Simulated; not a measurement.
# Ca4Au2Ge6, LDA: a self-consistent calculation at fixed positions

Program: an electronic-structure code (development build), plane waves with its own PAW datasets. The cell is a known structure type with other elements put in, at an estimated volume. It was generated, and needn't be a real material.

## Input

Lengths are in Å, energies in eV and positions fractional. Keys for the starting density, mixing and convergence are left out.

```yaml
crystal:
  lattice:
    - [4.359956, 7.551662, 0.0]
    - [-4.359956, 7.551662, 0.0]
    - [0.0, 0.0, 4.304662]
  atoms:
    - { symbol: Ca, position: [0.0, 0.0, 0.5] }
    - { symbol: Ca, position: [0.5, 0.0, 0.0] }
    - { symbol: Ca, position: [0.0, 0.5, 0.0] }
    - { symbol: Ca, position: [0.5, 0.5, 0.0] }
    - { symbol: Au, position: [0.3333, 0.3334, 0.0] }
    - { symbol: Au, position: [0.6666, 0.6667, 0.0] }
    - { symbol: Ge, position: [0.1662, 0.1662, 0.0] }
    - { symbol: Ge, position: [0.8338, 0.3324, 0.0] }
    - { symbol: Ge, position: [0.6676, 0.1662, 0.0] }
    - { symbol: Ge, position: [0.8338, 0.8338, 0.0] }
    - { symbol: Ge, position: [0.1662, 0.6676, 0.0] }
    - { symbol: Ge, position: [0.3324, 0.8338, 0.0] }
kpoints:
  mp_grid: { grid: [3, 3, 4], shift: [0.0, 0.0, 0.0] }
magnetization:
  spin_polarized: false
scf:
  occupations: { method: gaussian, width: 0.1002 }
  lower_state_search: "off"
hamiltonian:
  pseudopotentials: { kind: paw }
  xc: lda
basis:
  ecutwfc: 420
```

## Result

- Free energy: -58110.7154 eV per cell, -4842.5596 eV per atom (its zero depends on the PAW datasets)
- Energy extrapolated to zero smearing: -58110.7026 eV per cell
- Valence electrons: 162
- k-points at the start of the run: 12
- Spin: not polarised

Electrons near each atom are the smooth valence density's integral over a sphere (radii in Å: Ca 1.40, Au 1.40, Ge 1.40). The spheres may overlap, only waves up to 11 Å⁻¹ are summed, and the values aren't ionic charges.

| Atom | Electrons |
|---|---|
| Ca 1 | 8.38 |
| Ca 2 | 9.27 |
| Ca 3 | 9.27 |
| Ca 4 | 9.27 |
| Au 5 | 18.23 |
| Au 6 | 18.23 |
| Ge 7 | 13.23 |
| Ge 8 | 13.23 |
| Ge 9 | 13.23 |
| Ge 10 | 13.23 |
| Ge 11 | 13.23 |
| Ge 12 | 13.23 |

Long-wave Fourier components of the smooth valence density, as its integral over the cell times exp(-iG·r), in electrons:

| h k l | d, Å | Re | Im |
|---|---|---|---|
| 0 1 0 | 7.552 | -4.25 | 0.01 |
| 1 0 0 | 7.552 | -4.25 | -0.01 |
| 1 1 0 | 7.552 | -4.24 | 0.00 |
| 1 -1 0 | 4.360 | 6.82 | 0.02 |
| 1 2 0 | 4.360 | 6.82 | -0.01 |
| 2 1 0 | 4.360 | 6.82 | 0.01 |
| 0 0 1 | 4.305 | 113 | 0.00 |
| 0 2 0 | 3.776 | -20.2 | 0.01 |
| 2 0 0 | 3.776 | -20.2 | -0.01 |
| 2 2 0 | 3.776 | -20.2 | 0.00 |
| 0 1 1 | 3.740 | -16.1 | 0.00 |
| 0 1 -1 | 3.740 | -16.1 | 0.00 |
| 1 0 1 | 3.740 | -16.1 | 0.00 |
| 1 0 -1 | 3.740 | -16.1 | 0.00 |

This state isn't known to be the ground state.
